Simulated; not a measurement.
# DyBrBi2O4, r2SCAN +U: a self-consistent calculation at fixed positions

Program: an electronic-structure code (development build), plane waves with its own PAW datasets. The cell is a slab in vacuum. It was generated, and needn't be a real material.

## Input

Lengths are in Å, energies in eV and positions fractional. Keys for the starting density, mixing and convergence are left out.

```yaml
crystal:
  lattice:
    - [3.849586, 0.0, 0.0]
    - [-0.270067, -9.04381, 0.0]
    - [0.0, 0.0, 11.885737]
  atoms:
    - { symbol: Dy, position: [0.979815, 0.003703, 0.237582] }
    - { symbol: Br, position: [0.010884, 0.513606, 0.239708] }
    - { symbol: Bi, position: [0.497144, 0.698458, 0.082918] }
    - { symbol: Bi, position: [0.531992, 0.251781, 0.080477] }
    - { symbol: O, position: [0.441336, 0.852461, 0.244012] }
    - { symbol: O, position: [0.010916, 0.854327, 0.071161] }
    - { symbol: O, position: [0.516333, 0.16875, 0.247043] }
    - { symbol: O, position: [0.000683, 0.163608, 0.07564] }
kpoints:
  mp_grid: { grid: [5, 2, 1], shift: [0.5, 0.0, 0.0] }
magnetization:
  spin_polarized: true
scf:
  occupations: { method: fermi_dirac }
hamiltonian:
  pseudopotentials: { kind: paw }
  xc: r2scan
  hubbard:
    projectors: all-electron-ortho-atomic
    sites: [{ species: Dy, l: f, u: 6.2, j: 0.9 }]
basis:
  ecutwfc: 500
```

## Result

- Free energy: -40509.1517 eV per cell, -5063.6440 eV per atom (its zero depends on the PAW datasets)
- Energy extrapolated to zero smearing: -40509.1516 eV per cell
- Valence electrons: 81
- k-points at the start of the run: 6
- Spin: collinear
- Total spin moment of the cell: about 5.0 μB

Electrons near each atom are the smooth valence density's integral over a sphere (radii in Å: Dy 1.40, Br 1.40, Bi 1.40, O 0.95). The spheres may overlap, only waves up to 11 Å⁻¹ are summed, and the values aren't ionic charges. The spin moments are the program's own, from other spheres that don't overlap.

| Atom | Electrons | Spin moment, μB |
|---|---|---|
| Dy 1 | 17.62 | 4.94 |
| Br 2 | 6.01 | 0.00 |
| Bi 3 | 12.50 | 0.00 |
| Bi 4 | 12.90 | 0.00 |
| O 5 | 5.59 | -0.01 |
| O 6 | 5.54 | -0.01 |
| O 7 | 5.64 | -0.01 |
| O 8 | 5.76 | -0.01 |

Eigenvalues of the Hubbard occupation matrices (spin up; spin down):

- Dy 1 4f: 1.00 1.00 1.00 1.00 1.00 1.00 1.00; 0.00 0.00 0.01 0.01 0.04 1.00 1.00

Long-wave Fourier components of the smooth valence density, as the integral over the cell of the density times exp(-iG·r), in electrons:

| h k l | d, Å | Re | Im |
|---|---|---|---|
| 0 0 1 | 11.886 | 37.5 | -57.0 |
| 0 1 0 | 9.044 | 20.7 | -1.33 |
| 0 1 1 | 7.197 | 2.84 | -19.6 |
| 0 1 -1 | 7.197 | 4.32 | 17.9 |
| 0 0 2 | 5.943 | -14.5 | -34.1 |
| 0 1 2 | 4.966 | -15.7 | -4.24 |
| 0 1 -2 | 4.966 | -14.4 | 3.72 |
| 0 2 0 | 4.522 | -7.44 | -6.57 |
| 0 2 1 | 4.226 | -21.8 | -8.94 |
| 0 2 -1 | 4.226 | -14.3 | -0.33 |
| 0 0 3 | 3.962 | -2.45 | -0.98 |
| 1 0 0 | 3.848 | -0.39 | 1.56 |
| 1 0 1 | 3.661 | -4.88 | -2.15 |
| 1 0 -1 | 3.661 | -6.57 | 4.57 |

This state isn't known to be the ground state. An open f shell has many self-consistent states, and a run often ends in a higher one.
